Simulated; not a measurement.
# NaZn4As3, PBE: a self-consistent calculation at fixed positions

Program: an electronic-structure code (development build), plane waves with its own PAW datasets. The cell is strained, with displaced atoms. It was generated, and needn't be a real material.

## Input

Lengths are in Å, energies in eV and positions fractional. Keys for the starting density, mixing and convergence are left out.

```yaml
crystal:
  lattice:
    - [2.069329, 3.456043, 0.059692]
    - [-2.177583, 3.518543, -0.09234]
    - [0.435485, -2.374381, 11.203316]
  atoms:
    - { symbol: Na, position: [0.551322, 0.430855, 0.520109], spin: 0.125 }
    - { symbol: Zn, position: [0.110684, 0.103053, 0.292992], spin: 0.125 }
    - { symbol: Zn, position: [0.949355, 0.904089, 0.72227], spin: 0.125 }
    - { symbol: Zn, position: [0.274178, 0.231167, 0.918563], spin: 0.125 }
    - { symbol: Zn, position: [0.651515, 0.725066, 0.097799], spin: 0.125 }
    - { symbol: As, position: [0.289415, 0.196625, 0.692886], spin: 0.125 }
    - { symbol: As, position: [0.766214, 0.776076, 0.332252], spin: 0.125 }
    - { symbol: As, position: [0.900622, 0.040713, 0.98234], spin: 0.125 }
kpoints:
  mp_grid: { grid: [5, 5, 2], shift: [0.5, 0.5, 0.0] }
magnetization:
  spin_polarized: true
scf:
  occupations: { method: fermi_dirac, width: 0.0306 }
hamiltonian:
  pseudopotentials: { kind: paw }
  xc: pbe
basis:
  ecutwfc: 420
total_charge: -1.0
```

## Result

- Free energy: -29323.3476 eV per cell, -3665.4184 eV per atom (its zero depends on the PAW datasets)
- Energy extrapolated to zero smearing: -29323.3421 eV per cell
- Valence electrons: 103
- k-points at the start of the run: 26
- Spin: collinear, with every site's spin moment under 0.01 μB

Electrons near each atom are the smooth valence density's integral over a sphere (radii in Å: Na 1.40, Zn 1.40, As 1.40). The spheres may overlap, only waves up to 11 Å⁻¹ are summed, and the values aren't ionic charges.

| Atom | Electrons |
|---|---|
| Na 1 | 8.31 |
| Zn 2 | 11.38 |
| Zn 3 | 11.49 |
| Zn 4 | 11.57 |
| Zn 5 | 11.20 |
| As 6 | 14.36 |
| As 7 | 14.26 |
| As 8 | 14.32 |

Long-wave Fourier components of the smooth valence density, as its integral over the cell times exp(-iG·r), in electrons:

| h k l | d, Å | Re | Im |
|---|---|---|---|
| 0 0 1 | 11.171 | 8.03 | 2.90 |
| 0 0 2 | 5.585 | -6.10 | 4.44 |
| 0 0 3 | 3.724 | 34.9 | -0.11 |
| 0 1 -1 | 3.635 | -8.18 | -5.63 |
| 0 1 0 | 3.622 | 24.7 | -5.78 |
| 1 0 0 | 3.575 | 9.79 | 4.44 |
| 1 1 -1 | 3.470 | 14.3 | -5.41 |
| 1 0 -1 | 3.456 | -11.8 | 1.04 |
| 1 1 0 | 3.408 | -12.3 | -0.96 |
| 1 0 1 | 3.356 | 25.4 | 2.54 |
| 0 1 -2 | 3.312 | -16.6 | -11.4 |
| 0 1 1 | 3.283 | 29.5 | 2.38 |
| 1 1 -2 | 3.227 | 19.0 | 6.31 |
| 1 1 1 | 3.083 | -18.0 | 1.82 |

This state isn't known to be the ground state.
